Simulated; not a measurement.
# P4Si8, r2SCAN: a self-consistent calculation at fixed positions

Program: an electronic-structure code (development build), plane waves with its own PAW datasets. The cell is a known structure type with other elements put in, then strained and with its atoms displaced. It was generated, and needn't be a real material.

## Input

Lengths are in Å, energies in eV and positions fractional. Keys for the starting density, mixing and convergence are left out.

```yaml
crystal:
  lattice:
    - [9.950155, 0.010255, -0.013262]
    - [0.005659, 5.496248, -0.004518]
    - [-0.003882, -0.002397, 2.915229]
  atoms:
    - { symbol: P, position: [0.105813, 0.394314, 0.273998] }
    - { symbol: P, position: [0.88287, 0.601626, 0.734239] }
    - { symbol: P, position: [0.603481, 0.113386, 0.743783] }
    - { symbol: P, position: [0.382163, 0.890584, 0.254526] }
    - { symbol: Si, position: [0.067743, 0.836176, 0.254629] }
    - { symbol: Si, position: [0.946074, 0.16738, 0.692778] }
    - { symbol: Si, position: [0.569146, 0.66362, 0.774166] }
    - { symbol: Si, position: [0.430923, 0.317426, 0.209344] }
    - { symbol: Si, position: [0.719165, 0.360626, 0.282705] }
    - { symbol: Si, position: [0.30593, 0.654992, 0.764552] }
    - { symbol: Si, position: [0.218613, 0.135755, 0.767359] }
    - { symbol: Si, position: [0.788409, 0.858931, 0.233021] }
kpoints:
  mp_grid: { grid: [2, 4, 6], shift: [0.0, 0.0, 0.5] }
magnetization:
  spin_polarized: false
scf:
  occupations: { method: methfessel_paxton, width: 0.0257 }
  lower_state_search: "off"
hamiltonian:
  pseudopotentials: { kind: paw }
  xc: r2scan
basis:
  ecutwfc: 500
```

## Result

- Free energy: -8139.4585 eV per cell, -678.2882 eV per atom (its zero depends on the PAW datasets)
- Energy extrapolated to zero smearing: -8139.4586 eV per cell
- Valence electrons: 52
- k-points at the start of the run: 24
- Spin: not polarised

Electrons near each atom are the smooth valence density's integral over a sphere (radii in Å: P 1.39, Si 1.40). The spheres may overlap, only waves up to 11 Å⁻¹ are summed, and the values aren't ionic charges.

| Atom | Electrons |
|---|---|
| P 1 | 4.94 |
| P 2 | 5.06 |
| P 3 | 4.96 |
| P 4 | 5.32 |
| Si 5 | 3.42 |
| Si 6 | 3.55 |
| Si 7 | 3.41 |
| Si 8 | 3.53 |
| Si 9 | 3.71 |
| Si 10 | 4.05 |
| Si 11 | 3.73 |
| Si 12 | 3.73 |

Long-wave Fourier components of the smooth valence density, as its integral over the cell times exp(-iG·r), in electrons:

| h k l | d, Å | Re | Im |
|---|---|---|---|
| 1 0 0 | 9.950 | -0.25 | -0.24 |
| 0 1 0 | 5.496 | 0.24 | -0.10 |
| 2 0 0 | 4.975 | 0.43 | 0.78 |
| 1 1 0 | 4.815 | -2.22 | -1.13 |
| 1 -1 0 | 4.807 | -2.23 | -0.74 |
| 2 1 0 | 3.692 | -4.65 | -0.79 |
| 2 -1 0 | 3.685 | 4.61 | 0.54 |
| 3 0 0 | 3.317 | 0.64 | -0.47 |
| 0 0 1 | 2.915 | -0.41 | -0.01 |
| 3 1 0 | 2.842 | 1.73 | 0.51 |
| 3 -1 0 | 2.837 | 1.45 | 0.30 |
| 1 0 -1 | 2.800 | 1.08 | -0.03 |
| 1 0 1 | 2.796 | -2.68 | -0.70 |
| 0 2 0 | 2.748 | -1.30 | -0.04 |

This state isn't known to be the ground state.
